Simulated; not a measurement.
# Co2, a composed functional: a self-consistent calculation at fixed positions

Program: an electronic-structure code (development build), plane waves with its own PAW datasets. The cell is a known structure type with other elements put in, then strained and with its atoms displaced. It was generated, and needn't be a real material.

## Input

Lengths are in Å, energies in eV and positions fractional. Keys for the starting density, mixing and convergence are left out.

```yaml
crystal:
  lattice:
    - [1.287525, 2.237917, -0.034547]
    - [-1.238746, 2.209754, -0.060335]
    - [0.040808, -0.086689, 4.065384]
  atoms:
    - { symbol: Co, position: [0.344652, 0.310089, 0.255838] }
    - { symbol: Co, position: [0.609967, 0.615888, 0.753315] }
kpoints:
  mp_grid: { grid: [8, 8, 5], shift: [0.0, 0.0, 0.5] }
magnetization:
  spin_polarized: false
scf:
  occupations: { method: fermi_dirac }
  lower_state_search: "off"
hamiltonian:
  pseudopotentials: { kind: paw }
  xc: { exchange: r2scan, correlation: pbesol }
basis:
  ecutwfc: 500
```

## Result

- Free energy: -10270.1226 eV per cell, -5135.0613 eV per atom (its zero depends on the PAW datasets)
- Energy extrapolated to zero smearing: -10270.0236 eV per cell
- Valence electrons: 34
- k-points at the start of the run: 162
- Spin: not polarised

Electrons near each atom are the smooth valence density's integral over a sphere (radii in Å: Co 1.39). The spheres may overlap, only waves up to 11 Å⁻¹ are summed, and the values aren't ionic charges.

| Atom | Electrons |
|---|---|
| Co 1 | 16.91 |
| Co 2 | 16.91 |

Long-wave Fourier components of the smooth valence density, as its integral over the cell times exp(-iG·r), in electrons:

| h k l | d, Å | Re | Im |
|---|---|---|---|
| 0 0 1 | 4.062 | -0.23 | 0.01 |
| 1 1 0 | 2.222 | -4.27 | -1.68 |
| 1 0 0 | 2.217 | -13.8 | -1.98 |
| 0 1 0 | 2.175 | -11.4 | -2.70 |
| 0 0 2 | 2.031 | -19.3 | 1.11 |
| 1 1 -1 | 1.986 | -17.0 | -7.25 |
| 0 1 -1 | 1.949 | 14.8 | 3.97 |
| 1 0 -1 | 1.949 | 13.7 | 2.37 |
| 1 0 1 | 1.944 | -13.6 | -1.55 |
| 1 1 1 | 1.915 | 16.9 | 6.09 |
| 0 1 1 | 1.887 | -14.5 | -2.99 |
| 1 1 -2 | 1.532 | 3.16 | 1.46 |
| 0 1 -2 | 1.514 | 7.70 | 2.30 |
| 1 0 -2 | 1.500 | 9.18 | 1.86 |

This state isn't known to be the ground state.
